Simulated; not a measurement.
# H2Hf, LDA with spin-orbit coupling: a self-consistent calculation at fixed positions

Program: an electronic-structure code (development build), plane waves with its own PAW datasets. The cell matches entry 2310961 of the Crystallography Open Database, at 1.032 times its volume per atom.

## Input

Lengths are in Å, energies in eV and positions fractional. Keys for the starting density, mixing and convergence are left out.

```yaml
crystal:
  lattice:
    - [-1.757135, 1.757135, 2.203239]
    - [1.757135, -1.757135, 2.203239]
    - [1.757135, 1.757135, -2.203239]
  atoms:
    - { symbol: H, position: [0.75, 0.25, 0.5] }
    - { symbol: H, position: [0.25, 0.75, 0.5] }
    - { symbol: Hf, position: [0.0, 0.0, 0.0] }
kpoints:
  mp_grid: { grid: [7, 7, 7], shift: [0.5, 0.5, 0.5] }
magnetization:
  noncollinear: true
  spin_orbit: true
scf:
  occupations: { method: methfessel_paxton, width: 0.1003 }
hamiltonian:
  pseudopotentials: { kind: paw_fr }
  xc: lda
basis:
  ecutwfc: 420
```

## Result

- Free energy: -15527.6077 eV per cell, -5175.8692 eV per atom (its zero depends on the PAW datasets)
- Energy extrapolated to zero smearing: -15527.6080 eV per cell
- Valence electrons: 28
- k-points at the start of the run: 343 (the crystal's symmetry wasn't imposed)
- Spin: spinor wavefunctions, with every site's spin moment under 0.01 μB

Electrons near each atom are the smooth valence density's integral over a sphere (radii in Å: H 0.66, Hf 1.40). The spheres may overlap, only waves up to 11 Å⁻¹ are summed, and the values aren't ionic charges.

| Atom | Electrons |
|---|---|
| H 1 | 0.71 |
| H 2 | 0.71 |
| Hf 3 | 24.12 |

Long-wave Fourier components of the smooth valence density, as its integral over the cell times exp(-iG·r), in electrons:

| h k l | d, Å | Re | Im |
|---|---|---|---|
| 0 1 0 | 2.748 | 16.3 | 0.00 |
| 0 1 -1 | 2.748 | 16.3 | 0.00 |
| 1 0 0 | 2.748 | 16.3 | 0.00 |
| 1 0 -1 | 2.748 | 16.3 | 0.00 |
| 1 -1 0 | 2.485 | 14.0 | 0.00 |
| 0 0 1 | 2.485 | 14.0 | 0.00 |
| 1 1 -1 | 2.203 | 12.5 | 0.00 |
| 1 -1 1 | 1.757 | 10.9 | 0.00 |
| 1 -1 -1 | 1.757 | 10.9 | 0.00 |
| 0 2 -1 | 1.649 | 9.95 | 0.00 |
| 1 1 0 | 1.649 | 9.95 | 0.00 |
| 1 1 -2 | 1.649 | 9.95 | 0.00 |
| 2 0 -1 | 1.649 | 9.95 | 0.00 |
| 1 -2 0 | 1.480 | 7.61 | 0.00 |

This state isn't known to be the ground state.
